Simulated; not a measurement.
# O2, a composed functional: a self-consistent calculation at fixed positions

Program: an electronic-structure code (development build), plane waves with its own PAW datasets. The system is an isolated atom, molecule or cluster in a periodic box.

## Input

Lengths are in Å, energies in eV and positions fractional. Keys for the starting density, mixing and convergence are left out.

```yaml
crystal:
  lattice:
    - [12.287029, 0.0, 0.0]
    - [0.0, 12.287029, 0.0]
    - [0.0, 0.0, 12.287029]
  atoms:
    - { symbol: O, position: [0.5, 0.5, 0.405277207], spin: 1.0 }
    - { symbol: O, position: [0.5, 0.5, 0.594722793], spin: 1.0 }
kpoints:
  mp_grid: { grid: [1, 1, 1], shift: [0.0, 0.0, 0.0] }
magnetization:
  spin_polarized: true
scf:
  occupations: { method: fermi_dirac, width: 0.0109 }
hamiltonian:
  pseudopotentials: { kind: paw }
  xc: { exchange: rpw86, correlation: pbe }
basis:
  ecutwfc: 420
```

## Result

- Free energy: -1135.8317 eV per cell, -567.9158 eV per atom (its zero depends on the PAW datasets)
- Energy extrapolated to zero smearing: -1135.8317 eV per cell
- Valence electrons: 12
- k-points at the start of the run: 1 (the crystal's symmetry wasn't imposed)
- Spin: collinear
- Total spin moment of the cell: about 4.0 μB

Electrons near each atom are the smooth valence density's integral over a sphere (radii in Å: O 0.95). The spheres may overlap, only waves up to 11 Å⁻¹ are summed, and the values aren't ionic charges. The spin moments are the program's own, from other spheres that don't overlap.

| Atom | Electrons | Spin moment, μB |
|---|---|---|
| O 1 | 5.01 | 1.82 |
| O 2 | 5.01 | 1.82 |

Long-wave Fourier components of the smooth valence density, as its integral over the cell times exp(-iG·r), in electrons:

| h k l | d, Å | Re | Im |
|---|---|---|---|
| 0 0 1 | 12.287 | -9.70 | 0.00 |
| 0 1 0 | 12.287 | -11.7 | 0.00 |
| 1 0 0 | 12.287 | -11.7 | 0.00 |
| 0 1 1 | 8.688 | 9.48 | 0.00 |
| 0 1 -1 | 8.688 | 9.48 | 0.00 |
| 1 0 1 | 8.688 | 9.48 | 0.00 |
| 1 0 -1 | 8.688 | 9.48 | 0.00 |
| 1 1 0 | 8.688 | 11.4 | 0.00 |
| 1 -1 0 | 8.688 | 11.5 | 0.00 |
| 1 1 1 | 7.094 | -9.25 | 0.00 |
| 1 1 -1 | 7.094 | -9.25 | 0.00 |
| 1 -1 1 | 7.094 | -9.30 | 0.00 |
| 1 -1 -1 | 7.094 | -9.30 | 0.00 |
| 0 0 2 | 6.144 | 4.06 | 0.00 |

This state isn't known to be the ground state.
